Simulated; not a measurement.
# La4B8C8, PBE: a self-consistent calculation at fixed positions

Program: an electronic-structure code (development build), plane waves with its own PAW datasets. The cell is a slab in vacuum. It was generated, and needn't be a real material.

## Input

Lengths are in Å, energies in eV and positions fractional. Keys for the starting density, mixing and convergence are left out.

```yaml
crystal:
  lattice:
    - [5.412279, 0.0, 0.0]
    - [0.054697, 5.387285, 0.0]
    - [0.0, 0.0, 19.475844]
  atoms:
    - { symbol: La, position: [0.017579, 0.994811, 0.149713] }
    - { symbol: La, position: [0.999621, 0.999523, 0.351436] }
    - { symbol: La, position: [0.497035, 0.499017, 0.150115] }
    - { symbol: La, position: [0.486905, 0.485317, 0.35683] }
    - { symbol: B, position: [0.344836, 0.86459, 0.051771] }
    - { symbol: B, position: [0.361468, 0.851937, 0.252829] }
    - { symbol: B, position: [0.141877, 0.348066, 0.046201] }
    - { symbol: B, position: [0.131892, 0.360089, 0.250868] }
    - { symbol: B, position: [0.636402, 0.129913, 0.052068] }
    - { symbol: B, position: [0.615185, 0.127399, 0.258025] }
    - { symbol: B, position: [0.846998, 0.63444, 0.053639] }
    - { symbol: B, position: [0.838231, 0.630303, 0.254104] }
    - { symbol: C, position: [0.15926, 0.663808, 0.051618] }
    - { symbol: C, position: [0.16686, 0.666467, 0.249653] }
    - { symbol: C, position: [0.314435, 0.161712, 0.045718] }
    - { symbol: C, position: [0.342983, 0.164697, 0.245474] }
    - { symbol: C, position: [0.821135, 0.320053, 0.048627] }
    - { symbol: C, position: [0.834128, 0.336213, 0.252524] }
    - { symbol: C, position: [0.646656, 0.837645, 0.048182] }
    - { symbol: C, position: [0.670923, 0.845326, 0.251982] }
kpoints:
  mp_grid: { grid: [4, 4, 1], shift: [0.5, 0.0, 0.0] }
magnetization:
  spin_polarized: false
scf:
  occupations: { method: fermi_dirac }
  lower_state_search: "off"
hamiltonian:
  pseudopotentials: { kind: paw }
  xc: pbe
basis:
  ecutwfc: 420
```

## Result

- Free energy: -28255.3315 eV per cell, -1412.7666 eV per atom (its zero depends on the PAW datasets)
- Energy extrapolated to zero smearing: -28255.1787 eV per cell
- Valence electrons: 100
- k-points at the start of the run: 8
- Spin: not polarised

Electrons near each atom are the smooth valence density's integral over a sphere (radii in Å: La 1.40, B 1.15, C 1.06). The spheres may overlap, only waves up to 11 Å⁻¹ are summed, and the values aren't ionic charges.

| Atom | Electrons |
|---|---|
| La 1 | 8.31 |
| La 2 | 8.23 |
| La 3 | 8.30 |
| La 4 | 8.21 |
| B 5 | 3.74 |
| B 6 | 3.72 |
| B 7 | 3.70 |
| B 8 | 3.64 |
| B 9 | 3.72 |
| B 10 | 3.86 |
| B 11 | 3.41 |
| B 12 | 3.70 |
| C 13 | 4.11 |
| C 14 | 4.20 |
| C 15 | 4.29 |
| C 16 | 4.31 |
| C 17 | 4.11 |
| C 18 | 4.18 |
| C 19 | 4.17 |
| C 20 | 4.34 |

Long-wave Fourier components of the smooth valence density, as its integral over the cell times exp(-iG·r), in electrons:

| h k l | d, Å | Re | Im |
|---|---|---|---|
| 0 0 1 | 19.476 | 25.7 | -70.2 |
| 0 0 2 | 9.738 | -16.1 | -14.6 |
| 0 0 3 | 6.492 | 15.0 | -6.83 |
| 1 0 0 | 5.412 | -0.68 | -1.73 |
| 0 1 0 | 5.387 | 0.81 | -0.72 |
| 1 0 1 | 5.214 | -1.06 | -0.38 |
| 1 0 -1 | 5.214 | 1.14 | -1.20 |
| 0 1 1 | 5.192 | 0.52 | -0.29 |
| 0 1 -1 | 5.192 | 1.02 | 0.61 |
| 0 0 4 | 4.869 | 5.11 | -20.8 |
| 1 0 2 | 4.731 | -0.93 | -0.13 |
| 1 0 -2 | 4.731 | 0.83 | 0.02 |
| 0 1 2 | 4.714 | 0.80 | -0.69 |
| 0 1 -2 | 4.714 | -0.83 | 0.02 |

This state isn't known to be the ground state.
